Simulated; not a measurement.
# B4Gd2, PBE: a self-consistent calculation at fixed positions

Program: an electronic-structure code (development build), plane waves with its own PAW datasets. The cell matches entry 1510702 of the Crystallography Open Database, at 0.996 times its volume per atom.

## Input

Lengths are in Å, energies in eV and positions fractional. Keys for the starting density, mixing and convergence are left out.

```yaml
crystal:
  lattice:
    - [6.61994946, 0.0, 0.0]
    - [-1.65498737, 2.866518, 0.0]
    - [0.0, 0.0, 3.93003335]
  atoms:
    - { symbol: B, position: [0.16665, 0.6667, 0.5] }
    - { symbol: B, position: [0.66665, 0.6667, 0.5] }
    - { symbol: B, position: [0.3333, 0.3333, 0.5] }
    - { symbol: B, position: [0.8333, 0.3333, 0.5] }
    - { symbol: Gd, position: [0.0, 0.0, 0.0] }
    - { symbol: Gd, position: [0.5, 0.0, 0.0] }
kpoints:
  mp_grid: { grid: [3, 6, 5], shift: [0.0, 0.0, 0.5] }
magnetization:
  spin_polarized: true
scf:
  occupations: { method: fermi_dirac }
hamiltonian:
  pseudopotentials: { kind: paw }
  xc: pbe
basis:
  ecutwfc: 420
```

## Result

- Free energy: -19291.0394 eV per cell, -3215.1732 eV per atom (its zero depends on the PAW datasets)
- Energy extrapolated to zero smearing: -19290.9973 eV per cell
- Valence electrons: 48
- k-points at the start of the run: 46 (the crystal's symmetry wasn't imposed)
- Spin: collinear
- Total spin moment of the cell: about 14.4 μB

Electrons near each atom are the smooth valence density's integral over a sphere (radii in Å: B 1.15, Gd 1.40). The spheres may overlap, only waves up to 11 Å⁻¹ are summed, and the values aren't ionic charges. The spin moments are the program's own, from other spheres that don't overlap.

| Atom | Electrons | Spin moment, μB |
|---|---|---|
| B 1 | 2.93 | -0.01 |
| B 2 | 2.93 | -0.01 |
| B 3 | 2.93 | -0.01 |
| B 4 | 2.93 | -0.01 |
| Gd 5 | 15.96 | 6.96 |
| Gd 6 | 15.96 | 6.96 |

Long-wave Fourier components of the smooth valence density, as its integral over the cell times exp(-iG·r), in electrons:

| h k l | d, Å | Re | Im |
|---|---|---|---|
| 0 0 1 | 3.930 | 17.6 | 0.00 |
| 2 -1 0 | 2.866 | 17.4 | 0.00 |
| 2 0 0 | 2.866 | 17.4 | 0.00 |
| 0 1 0 | 2.866 | 17.4 | 0.00 |
| 2 -1 1 | 2.316 | 17.5 | 0.00 |
| 2 -1 -1 | 2.316 | 17.5 | 0.00 |
| 2 0 1 | 2.316 | 17.5 | 0.00 |
| 2 0 -1 | 2.316 | 17.5 | 0.00 |
| 0 1 1 | 2.316 | 17.5 | 0.00 |
| 0 1 -1 | 2.316 | 17.5 | 0.00 |
| 0 0 2 | 1.965 | 14.2 | 0.00 |
| 4 -1 0 | 1.655 | 9.52 | 0.00 |
| 2 -2 0 | 1.655 | 9.52 | 0.00 |
| 2 1 0 | 1.655 | 9.52 | 0.00 |

This state isn't known to be the ground state.
